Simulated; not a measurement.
# Mg3Gd3Rh3, a composed functional: a self-consistent calculation at fixed positions

Program: an electronic-structure code (development build), plane waves with its own PAW datasets. The cell is a known structure type with other elements put in, then strained and with its atoms displaced. It was generated, and needn't be a real material.

## Input

Lengths are in Å, energies in eV and positions fractional. Keys for the starting density, mixing and convergence are left out.

```yaml
crystal:
  lattice:
    - [7.437462, -0.226842, 0.128482]
    - [-3.915182, 6.197674, -0.495617]
    - [0.071208, -0.276066, 4.102712]
  atoms:
    - { symbol: Mg, position: [0.836176, 0.057823, 0.480804] }
    - { symbol: Mg, position: [0.173235, 0.13865, 0.510606] }
    - { symbol: Mg, position: [0.980777, 0.73843, 0.531732] }
    - { symbol: Gd, position: [0.389692, 0.967765, 0.017104] }
    - { symbol: Gd, position: [0.559884, 0.558937, 0.017844] }
    - { symbol: Gd, position: [0.97595, 0.397823, 0.915911] }
    - { symbol: Rh, position: [0.99126, 0.025715, 0.025341] }
    - { symbol: Rh, position: [0.338778, 0.649261, 0.517788] }
    - { symbol: Rh, position: [0.656517, 0.33486, 0.524923] }
kpoints:
  mp_grid: { grid: [3, 3, 5], shift: [0.0, 0.0, 0.0] }
magnetization:
  spin_polarized: false
scf:
  occupations: { method: fermi_dirac }
  lower_state_search: "off"
hamiltonian:
  pseudopotentials: { kind: paw }
  xc:
    exchange: { pbe: { weight: 1.0, kappa: 0.526, mu: 0.2688 } }
    correlation: pbe
basis:
  ecutwfc: 420
```

## Result

- Free energy: -53165.7275 eV per cell, -5907.3031 eV per atom (its zero depends on the PAW datasets)
- Energy extrapolated to zero smearing: -53164.4612 eV per cell
- Valence electrons: 135
- k-points at the start of the run: 23
- Spin: not polarised

Electrons near each atom are the smooth valence density's integral over a sphere (radii in Å: Mg 1.40, Gd 1.40, Rh 1.40). The spheres may overlap, only waves up to 11 Å⁻¹ are summed, and the values aren't ionic charges.

| Atom | Electrons |
|---|---|
| Mg 1 | 9.62 |
| Mg 2 | 9.68 |
| Mg 3 | 9.22 |
| Gd 4 | 15.91 |
| Gd 5 | 15.89 |
| Gd 6 | 16.04 |
| Rh 7 | 16.58 |
| Rh 8 | 16.20 |
| Rh 9 | 16.31 |

Long-wave Fourier components of the smooth valence density, as the integral over the cell of the density times exp(-iG·r), in electrons:

| h k l | d, Å | Re | Im |
|---|---|---|---|
| 1 -1 0 | 6.498 | 1.57 | 1.58 |
| 1 0 0 | 6.162 | 5.53 | -0.45 |
| 0 1 0 | 6.034 | 0.23 | -4.94 |
| 0 0 1 | 4.072 | 0.15 | 6.34 |
| 2 -1 0 | 3.712 | 16.0 | 13.0 |
| 1 -2 0 | 3.628 | 15.0 | -3.77 |
| 1 -1 1 | 3.613 | 4.69 | -5.42 |
| 0 1 -1 | 3.611 | 2.99 | 9.52 |
| 1 0 -1 | 3.471 | 0.67 | -7.02 |
| 1 1 0 | 3.452 | 30.5 | -20.3 |
| 1 0 1 | 3.327 | -0.51 | 4.11 |
| 1 -1 -1 | 3.308 | 4.33 | 10.9 |
| 2 -2 0 | 3.249 | 11.2 | 4.52 |
| 0 1 1 | 3.180 | 8.10 | -8.30 |

This state isn't known to be the ground state. Spin polarisation was switched off, and a magnetic state may lie much lower.
